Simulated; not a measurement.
# K4I3Br, a composed functional: a self-consistent calculation at fixed positions

Program: an electronic-structure code (development build), plane waves with its own PAW datasets. The cell is a known structure type with other elements put in, at an estimated volume. It was generated, and needn't be a real material.

## Input

Lengths are in Å, energies in eV and positions fractional. Keys for the starting density, mixing and convergence are left out.

```yaml
crystal:
  lattice:
    - [7.122014, 0.0, 0.0]
    - [0.0, 7.122014, 0.0]
    - [0.0, 0.0, 7.122014]
  atoms:
    - { symbol: K, position: [0.0, 0.0, 0.0] }
    - { symbol: K, position: [0.5, 0.5, 0.0] }
    - { symbol: K, position: [0.5, 0.0, 0.5] }
    - { symbol: K, position: [0.0, 0.5, 0.5] }
    - { symbol: I, position: [0.0, 0.5, 0.0] }
    - { symbol: I, position: [0.0, 0.0, 0.5] }
    - { symbol: I, position: [0.5, 0.0, 0.0] }
    - { symbol: Br, position: [0.5, 0.5, 0.5] }
kpoints:
  mp_grid: { grid: [2, 2, 2], shift: [0, 0, 0] }
magnetization:
  spin_polarized: false
scf:
  occupations: { method: cold, width: 0.1307 }
hamiltonian:
  pseudopotentials: { kind: paw }
  xc:
    exchange: hjs_pbesol
    correlation: pbesol
    exx: { coeff: 0.267, omega: 0.199 }
basis:
  ecutwfc: 420
```

## Result

The hybrid ran on the mesh above. Its free energy and density were then corrected to a 3×3×3 mesh, by adding the change that a PBEsol run showed between the two meshes.

- Free energy: -31242.2096 eV per cell, -3905.2762 eV per atom (its zero depends on the PAW datasets)
- Valence electrons: 94
- k-points at the start of the run: 4
- Spin: not polarised

Electrons near each atom are the smooth valence density's integral over a sphere (radii in Å: K 1.40, I 1.40, Br 1.40). The spheres may overlap, only waves up to 11 Å⁻¹ are summed, and the values aren't ionic charges.

| Atom | Electrons |
|---|---|
| K 1 | 7.81 |
| K 2 | 7.80 |
| K 3 | 7.80 |
| K 4 | 7.80 |
| I 5 | 15.13 |
| I 6 | 15.13 |
| I 7 | 15.13 |
| Br 8 | 6.06 |

Long-wave Fourier components of the smooth valence density, as its integral over the cell times exp(-iG·r), in electrons:

| h k l | d, Å | Re | Im |
|---|---|---|---|
| 0 0 1 | 7.122 | 9.26 | 0.00 |
| 0 1 0 | 7.122 | 9.26 | 0.00 |
| 1 0 0 | 7.122 | 9.26 | 0.00 |
| 0 1 1 | 5.036 | -8.66 | 0.00 |
| 0 1 -1 | 5.036 | -8.66 | 0.00 |
| 1 0 1 | 5.036 | -8.66 | 0.00 |
| 1 0 -1 | 5.036 | -8.66 | 0.00 |
| 1 1 0 | 5.036 | -8.66 | 0.00 |
| 1 -1 0 | 5.036 | -8.66 | 0.00 |
| 1 1 1 | 4.112 | -17.5 | 0.00 |
| 1 1 -1 | 4.112 | -17.5 | 0.00 |
| 1 -1 1 | 4.112 | -17.5 | 0.00 |
| 1 -1 -1 | 4.112 | -17.5 | 0.00 |
| 0 0 2 | 3.561 | 61.6 | 0.00 |

This state isn't known to be the ground state.
